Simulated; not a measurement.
# La2Sn2Au2, a composed functional: a self-consistent calculation at fixed positions

Program: an electronic-structure code (development build), plane waves with its own PAW datasets. The cell is a known structure type with other elements put in, at an estimated volume. It was generated, and needn't be a real material.

## Input

Lengths are in Å, energies in eV and positions fractional. Keys for the starting density, mixing and convergence are left out.

```yaml
crystal:
  lattice:
    - [2.388006, 4.136145, 0.0]
    - [-2.388006, 4.136145, 0.0]
    - [0.0, 0.0, 7.796003]
  atoms:
    - { symbol: La, position: [0.0, 0.0, 0.02326] }
    - { symbol: La, position: [0.0, 0.0, 0.52326] }
    - { symbol: Sn, position: [0.6667, 0.6666, 0.8014] }
    - { symbol: Sn, position: [0.3334, 0.3333, 0.3014] }
    - { symbol: Au, position: [0.6667, 0.6666, 0.22] }
    - { symbol: Au, position: [0.3334, 0.3333, 0.72] }
kpoints:
  mp_grid: { grid: [4, 4, 3], shift: [0.0, 0.0, 0.5] }
magnetization:
  spin_polarized: false
scf:
  occupations: { method: fermi_dirac }
  lower_state_search: "off"
hamiltonian:
  pseudopotentials: { kind: paw }
  xc:
    exchange: { pbe: { weight: 1.0, kappa: 0.939, mu: 0.1585 } }
    correlation: lda
basis:
  ecutwfc: 420
```

## Result

- Free energy: -50862.7046 eV per cell, -8477.1174 eV per atom (its zero depends on the PAW datasets)
- Energy extrapolated to zero smearing: -50862.6786 eV per cell
- Valence electrons: 88
- k-points at the start of the run: 17
- Spin: not polarised

Electrons near each atom are the smooth valence density's integral over a sphere (radii in Å: La 1.40, Sn 1.40, Au 1.40). The spheres may overlap, only waves up to 11 Å⁻¹ are summed, and the values aren't ionic charges.

| Atom | Electrons |
|---|---|
| La 1 | 8.25 |
| La 2 | 8.25 |
| Sn 3 | 12.41 |
| Sn 4 | 12.41 |
| Au 5 | 17.94 |
| Au 6 | 17.94 |

Long-wave Fourier components of the smooth valence density, as its integral over the cell times exp(-iG·r), in electrons:

| h k l | d, Å | Re | Im |
|---|---|---|---|
| 0 1 0 | 4.136 | -12.6 | -0.01 |
| 1 0 0 | 4.136 | -12.6 | 0.01 |
| 1 1 0 | 4.136 | -12.6 | 0.00 |
| 0 0 2 | 3.898 | -31.1 | -1.81 |
| 0 1 1 | 3.654 | 7.54 | 9.74 |
| 0 1 -1 | 3.654 | -7.55 | 9.73 |
| 1 0 1 | 3.654 | 7.55 | 9.73 |
| 1 0 -1 | 3.654 | -7.54 | 9.74 |
| 1 1 1 | 3.654 | -7.54 | -9.73 |
| 1 1 -1 | 3.654 | 7.54 | -9.73 |
| 0 1 2 | 2.837 | 23.5 | -2.70 |
| 0 1 -2 | 2.837 | 23.5 | 2.71 |
| 1 0 2 | 2.837 | 23.5 | -2.71 |
| 1 0 -2 | 2.837 | 23.5 | 2.70 |

This state isn't known to be the ground state.
